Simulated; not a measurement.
# Au4Lu, ωPBEh: a self-consistent calculation at fixed positions

Program: an electronic-structure code (development build), plane waves with its own PAW datasets. The cell is a known structure type with other elements put in, at an estimated volume. It was generated, and needn't be a real material.

## Input

Lengths are in Å, energies in eV and positions fractional. Keys for the starting density, mixing and convergence are left out.

```yaml
crystal:
  lattice:
    - [0.0, 0.0, 4.066175]
    - [3.261076, -3.261076, 2.033087]
    - [3.261076, 3.261076, -2.033087]
  atoms:
    - { symbol: Au, position: [0.4, 0.8, 0.6] }
    - { symbol: Au, position: [0.2, 0.4, 0.8] }
    - { symbol: Au, position: [0.6, 0.2, 0.4] }
    - { symbol: Au, position: [0.8, 0.6, 0.2] }
    - { symbol: Lu, position: [0.0, 0.0, 0.0] }
kpoints:
  mp_grid: { grid: [3, 2, 2], shift: [0, 0, 0] }
magnetization:
  spin_polarized: false
scf:
  occupations: { method: methfessel_paxton, width: 0.1972 }
hamiltonian:
  pseudopotentials: { kind: paw }
  xc: wpbeh
basis:
  ecutwfc: 420
```

## Result

The hybrid ran on the mesh above. Its free energy and density were then corrected to a 5×4×4 mesh, by adding the change that a PBE run showed between the two meshes.

- Free energy: -67288.7639 eV per cell, -13457.7528 eV per atom (its zero depends on the PAW datasets)
- Valence electrons: 101
- k-points at the start of the run: 8
- Spin: not polarised

Electrons near each atom are the smooth valence density's integral over a sphere (radii in Å: Au 1.40, Lu 1.40). The spheres may overlap, only waves up to 11 Å⁻¹ are summed, and the values aren't ionic charges.

| Atom | Electrons |
|---|---|
| Au 1 | 18.00 |
| Au 2 | 18.00 |
| Au 3 | 18.00 |
| Au 4 | 18.00 |
| Lu 5 | 23.05 |

Long-wave Fourier components of the smooth valence density, as its integral over the cell times exp(-iG·r), in electrons:

| h k l | d, Å | Re | Im |
|---|---|---|---|
| 0 1 0 | 4.612 | 5.52 | 0.00 |
| 0 0 1 | 4.612 | 5.51 | 0.00 |
| 1 0 0 | 3.450 | 5.37 | 0.00 |
| 1 1 0 | 3.450 | 5.38 | 0.00 |
| 1 0 -1 | 3.450 | 5.38 | 0.00 |
| 1 1 -1 | 3.450 | 5.37 | 0.00 |
| 0 1 1 | 3.261 | 5.36 | 0.00 |
| 0 1 -1 | 3.261 | 5.36 | 0.00 |
| 1 2 0 | 2.370 | 50.9 | 0.00 |
| 1 0 1 | 2.370 | 50.9 | 0.00 |
| 1 1 1 | 2.370 | 5.54 | 0.00 |
| 1 2 -1 | 2.370 | 5.54 | 0.00 |
| 1 -1 0 | 2.370 | 5.54 | 0.00 |
| 1 -1 -1 | 2.370 | 50.9 | 0.00 |

This state isn't known to be the ground state.
